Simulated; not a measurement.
# S4Al2Cu2, PBE: a self-consistent calculation at fixed positions

Program: an electronic-structure code (development build), plane waves with its own PAW datasets. The cell is strained, with displaced atoms. It was generated, and needn't be a real material.

## Input

Lengths are in Å, energies in eV and positions fractional. Keys for the starting density, mixing and convergence are left out.

```yaml
crystal:
  lattice:
    - [-0.035163, 5.607274, -0.007498]
    - [5.356584, -0.035163, -0.102469]
    - [2.761212, 2.79341, -5.356124]
  atoms:
    - { symbol: S, position: [0.409778, 0.407361, 0.707895] }
    - { symbol: S, position: [0.622144, 0.039765, 0.309071] }
    - { symbol: S, position: [0.92587, 0.884417, 0.688799] }
    - { symbol: S, position: [0.174156, 0.630126, 0.269552] }
    - { symbol: Al, position: [0.484459, 0.505558, 0.96806] }
    - { symbol: Al, position: [0.28425, 0.774145, 0.444864] }
    - { symbol: Cu, position: [0.966382, 0.943405, 0.03755] }
    - { symbol: Cu, position: [0.753528, 0.266825, 0.514097] }
kpoints:
  mp_grid: { grid: [4, 4, 4], shift: [0.0, 0.5, 0.0] }
magnetization:
  spin_polarized: false
scf:
  occupations: { method: fermi_dirac }
  lower_state_search: "off"
hamiltonian:
  pseudopotentials: { kind: paw }
  xc: pbe
basis:
  ecutwfc: 420
```

## Result

- Free energy: -17936.5385 eV per cell, -2242.0673 eV per atom (its zero depends on the PAW datasets)
- Energy extrapolated to zero smearing: -17936.5383 eV per cell
- Valence electrons: 68
- k-points at the start of the run: 32
- Spin: not polarised

Electrons near each atom are the smooth valence density's integral over a sphere (radii in Å: S 1.32, Al 1.40, Cu 1.40). The spheres may overlap, only waves up to 11 Å⁻¹ are summed, and the values aren't ionic charges.

| Atom | Electrons |
|---|---|
| S 1 | 5.53 |
| S 2 | 5.56 |
| S 3 | 5.40 |
| S 4 | 5.64 |
| Al 5 | 1.98 |
| Al 6 | 3.35 |
| Cu 7 | 18.36 |
| Cu 8 | 18.64 |

Long-wave Fourier components of the smooth valence density, as the integral over the cell of the density times exp(-iG·r), in electrons:

| h k l | d, Å | Re | Im |
|---|---|---|---|
| 0 0 1 | 5.298 | -5.65 | -2.87 |
| 1 0 1 | 4.962 | 13.4 | -15.9 |
| 1 0 0 | 4.950 | 14.2 | 17.7 |
| 0 1 1 | 4.853 | 19.4 | 14.9 |
| 0 1 0 | 4.707 | 13.8 | -6.78 |
| 1 -1 0 | 3.897 | 0.28 | -1.62 |
| 1 1 1 | 3.847 | -1.00 | 8.48 |
| 1 -1 -1 | 3.178 | 27.2 | -7.31 |
| 1 1 2 | 3.158 | 29.2 | -13.5 |
| 1 -1 1 | 3.102 | 31.8 | 4.66 |
| 1 1 0 | 3.070 | 29.5 | 15.8 |
| 0 1 2 | 3.001 | 10.7 | -15.9 |
| 1 0 2 | 2.993 | 16.9 | 9.69 |
| 1 0 -1 | 2.984 | 14.6 | -8.85 |

This state isn't known to be the ground state.
